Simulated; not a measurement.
# FeO3Bi, BLYP: a self-consistent calculation at fixed positions

Program: an electronic-structure code (development build), plane waves with its own PAW datasets. The cell matches entry 1531017 of the Crystallography Open Database, at 0.970 times its volume per atom.

## Input

Lengths are in Å, energies in eV and positions fractional. Keys for the starting density, mixing and convergence are left out.

```yaml
crystal:
  lattice:
    - [3.91206269, 0.0, 0.0]
    - [0.02731119, 3.9119637, 0.0]
    - [0.02731119, 0.02712311, 3.91187461]
  atoms:
    - { symbol: Fe, position: [0.5, 0.5, 0.5] }
    - { symbol: O, position: [0.0, 0.5, 0.5] }
    - { symbol: O, position: [0.5, 0.0, 0.5] }
    - { symbol: O, position: [0.5, 0.5, 0.0] }
    - { symbol: Bi, position: [0.0, 0.0, 0.0] }
kpoints:
  mp_grid: { grid: [5, 5, 5], shift: [0.5, 0.5, 0.5] }
magnetization:
  spin_polarized: false
scf:
  occupations: { method: fermi_dirac, width: 0.0316 }
  lower_state_search: "off"
hamiltonian:
  pseudopotentials: { kind: paw }
  xc: blyp
basis:
  ecutwfc: 420
```

## Result

- Free energy: -18618.8811 eV per cell, -3723.7762 eV per atom (its zero depends on the PAW datasets)
- Energy extrapolated to zero smearing: -18618.8688 eV per cell
- Valence electrons: 49
- k-points at the start of the run: 19
- Spin: not polarised

Electrons near each atom are the smooth valence density's integral over a sphere (radii in Å: Fe 1.40, O 0.95, Bi 1.40). The spheres may overlap, only waves up to 11 Å⁻¹ are summed, and the values aren't ionic charges.

| Atom | Electrons |
|---|---|
| Fe 1 | 16.53 |
| O 2 | 5.63 |
| O 3 | 5.63 |
| O 4 | 5.63 |
| Bi 5 | 12.37 |

Long-wave Fourier components of the smooth valence density, as its integral over the cell times exp(-iG·r), in electrons:

| h k l | d, Å | Re | Im |
|---|---|---|---|
| 0 0 1 | 3.912 | -8.12 | 0.00 |
| 0 1 0 | 3.912 | -8.12 | 0.00 |
| 1 0 0 | 3.912 | -8.12 | 0.00 |
| 1 0 1 | 2.776 | 13.7 | 0.00 |
| 0 1 1 | 2.776 | 13.7 | 0.00 |
| 1 1 0 | 2.776 | 13.7 | 0.00 |
| 0 1 -1 | 2.757 | 13.6 | 0.00 |
| 1 0 -1 | 2.757 | 13.6 | 0.00 |
| 1 -1 0 | 2.757 | 13.6 | 0.00 |
| 1 1 1 | 2.274 | 6.72 | 0.00 |
| 1 1 -1 | 2.253 | 6.60 | 0.00 |
| 1 -1 1 | 2.253 | 6.60 | 0.00 |
| 1 -1 -1 | 2.253 | 6.60 | 0.00 |
| 0 0 2 | 1.956 | 21.2 | 0.00 |

This state isn't known to be the ground state.
